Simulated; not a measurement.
# Cl8SbI3, PBE: a self-consistent calculation at fixed positions

Program: an electronic-structure code (development build), plane waves with its own PAW datasets. The cell is a slab in vacuum. It was generated, and needn't be a real material.

## Input

Lengths are in Å, energies in eV and positions fractional. Keys for the starting density, mixing and convergence are left out.

```yaml
crystal:
  lattice:
    - [7.706438, 0.0, 0.0]
    - [-0.849355, -9.06279, 0.0]
    - [0.0, 0.0, 23.02253805]
  atoms:
    - { symbol: Cl, position: [0.918845, 0.193955, 0.40061814] }
    - { symbol: Cl, position: [0.119689, 0.50723, 0.52861315] }
    - { symbol: Cl, position: [0.5234, 0.06063, 0.48680926] }
    - { symbol: Cl, position: [0.520041, 0.652057, 0.44078956] }
    - { symbol: Cl, position: [0.380513, 0.334692, 0.58258394] }
    - { symbol: Cl, position: [0.586609, 0.857931, 0.58884886] }
    - { symbol: Sb, position: [0.527045, 0.122603, 0.58357765] }
    - { symbol: I, position: [0.995524, 0.845212, 0.47615214] }
    - { symbol: I, position: [0.154848, 0.129962, 0.44599618] }
    - { symbol: I, position: [0.825182, 0.5683, 0.48837132] }
    - { symbol: Cl, position: [0.189871, 0.037836, 0.59938186] }
    - { symbol: Cl, position: [0.777753, 0.164007, 0.56560456] }
kpoints:
  mp_grid: { grid: [3, 2, 1], shift: [0.0, 0.5, 0.0] }
magnetization:
  spin_polarized: false
scf:
  occupations: { method: fermi_dirac }
hamiltonian:
  pseudopotentials: { kind: paw }
  xc: pbe
basis:
  ecutwfc: 420
efield:
  axis: 3
  dipole_correction: true
```

## Result

- Free energy: -37659.3935 eV per cell, -3138.2828 eV per atom (its zero depends on the PAW datasets)
- Energy extrapolated to zero smearing: -37659.3269 eV per cell
- Valence electrons: 122
- k-points at the start of the run: 3
- Spin: not polarised

Electrons near each atom are the smooth valence density's integral over a sphere (radii in Å: Cl 1.28, Sb 1.40, I 1.40). The spheres may overlap, only waves up to 11 Å⁻¹ are summed, and the values aren't ionic charges.

| Atom | Electrons |
|---|---|
| Cl 1 | 6.26 |
| Cl 2 | 6.10 |
| Cl 3 | 6.27 |
| Cl 4 | 6.05 |
| Cl 5 | 6.19 |
| Cl 6 | 6.14 |
| Sb 7 | 13.58 |
| I 8 | 15.02 |
| I 9 | 15.09 |
| I 10 | 14.91 |
| Cl 11 | 6.10 |
| Cl 12 | 6.54 |

Long-wave Fourier components of the smooth valence density, as the integral over the cell of the density times exp(-iG·r), in electrons:

| h k l | d, Å | Re | Im |
|---|---|---|---|
| 0 0 1 | 23.023 | -112 | 6.12 |
| 0 0 2 | 11.511 | 84.1 | -8.41 |
| 0 1 0 | 9.063 | 23.6 | -11.6 |
| 0 1 1 | 8.433 | -15.0 | 13.3 |
| 0 1 -1 | 8.433 | -24.3 | 3.23 |
| 0 0 3 | 7.674 | -48.9 | 4.85 |
| 1 0 0 | 7.673 | 8.82 | 3.23 |
| 1 0 1 | 7.279 | -9.92 | -18.6 |
| 1 0 -1 | 7.279 | -10.1 | 11.2 |
| 0 1 2 | 7.121 | 0.81 | -6.99 |
| 0 1 -2 | 7.121 | 18.0 | 7.77 |
| 1 0 2 | 6.385 | 14.0 | 30.1 |
| 1 0 -2 | 6.385 | 12.5 | -20.3 |
| 1 -1 0 | 6.146 | 8.77 | -19.7 |

This state isn't known to be the ground state.
